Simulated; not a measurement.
# P2Li6, r2SCAN: a self-consistent calculation at fixed positions

Program: an electronic-structure code (development build), plane waves with its own PAW datasets. The cell is strained, with displaced atoms. It was generated, and needn't be a real material.

## Input

Lengths are in Å, energies in eV and positions fractional. Keys for the starting density, mixing and convergence are left out.

```yaml
crystal:
  lattice:
    - [2.212661, 3.677391, 0.027101]
    - [-2.25435, 3.70146, -0.009803]
    - [0.065595, 0.017751, 7.506143]
  atoms:
    - { symbol: P, position: [0.326433, 0.346222, 0.25536] }
    - { symbol: P, position: [0.66267, 0.666713, 0.747066] }
    - { symbol: Li, position: [0.991491, 0.009922, 0.241928] }
    - { symbol: Li, position: [0.992941, 0.996187, 0.744194] }
    - { symbol: Li, position: [0.343148, 0.327512, 0.578485] }
    - { symbol: Li, position: [0.664504, 0.674571, 0.088168] }
    - { symbol: Li, position: [0.312776, 0.345326, 0.91555] }
    - { symbol: Li, position: [0.671283, 0.666352, 0.420314] }
kpoints:
  mp_grid: { grid: [5, 5, 3], shift: [0.0, 0.0, 0.5] }
magnetization:
  spin_polarized: false
scf:
  occupations: { method: fermi_dirac, width: 0.0261 }
  lower_state_search: "off"
hamiltonian:
  pseudopotentials: { kind: paw }
  xc: r2scan
basis:
  ecutwfc: 500
```

## Result

- Free energy: -2755.3630 eV per cell, -344.4204 eV per atom (its zero depends on the PAW datasets)
- Energy extrapolated to zero smearing: -2755.3630 eV per cell
- Valence electrons: 28
- k-points at the start of the run: 38
- Spin: not polarised

Electrons near each atom are the smooth valence density's integral over a sphere (radii in Å: P 1.39, Li 1.40). The spheres may overlap, only waves up to 11 Å⁻¹ are summed, and the values aren't ionic charges.

| Atom | Electrons |
|---|---|
| P 1 | 4.51 |
| P 2 | 4.50 |
| Li 3 | 2.81 |
| Li 4 | 2.82 |
| Li 5 | 2.75 |
| Li 6 | 2.69 |
| Li 7 | 2.68 |
| Li 8 | 2.74 |

Long-wave Fourier components of the smooth valence density, as its integral over the cell times exp(-iG·r), in electrons:

| h k l | d, Å | Re | Im |
|---|---|---|---|
| 0 0 1 | 7.505 | -0.32 | -0.06 |
| 0 1 0 | 3.840 | -3.15 | 0.14 |
| 1 0 0 | 3.802 | -2.71 | 0.07 |
| 0 0 2 | 3.753 | -5.60 | -0.30 |
| 1 1 0 | 3.689 | -2.79 | 0.17 |
| 0 1 -1 | 3.435 | 0.95 | 0.02 |
| 1 0 1 | 3.415 | -0.41 | -0.23 |
| 0 1 1 | 3.402 | -0.78 | 0.26 |
| 1 0 -1 | 3.369 | 1.02 | -0.11 |
| 1 1 1 | 3.317 | 0.55 | -0.06 |
| 1 1 -1 | 3.304 | -0.52 | -0.10 |
| 0 1 -2 | 2.700 | -4.07 | 0.49 |
| 1 0 2 | 2.694 | -3.55 | -0.21 |
| 0 1 2 | 2.668 | -3.70 | -0.56 |

This state isn't known to be the ground state.
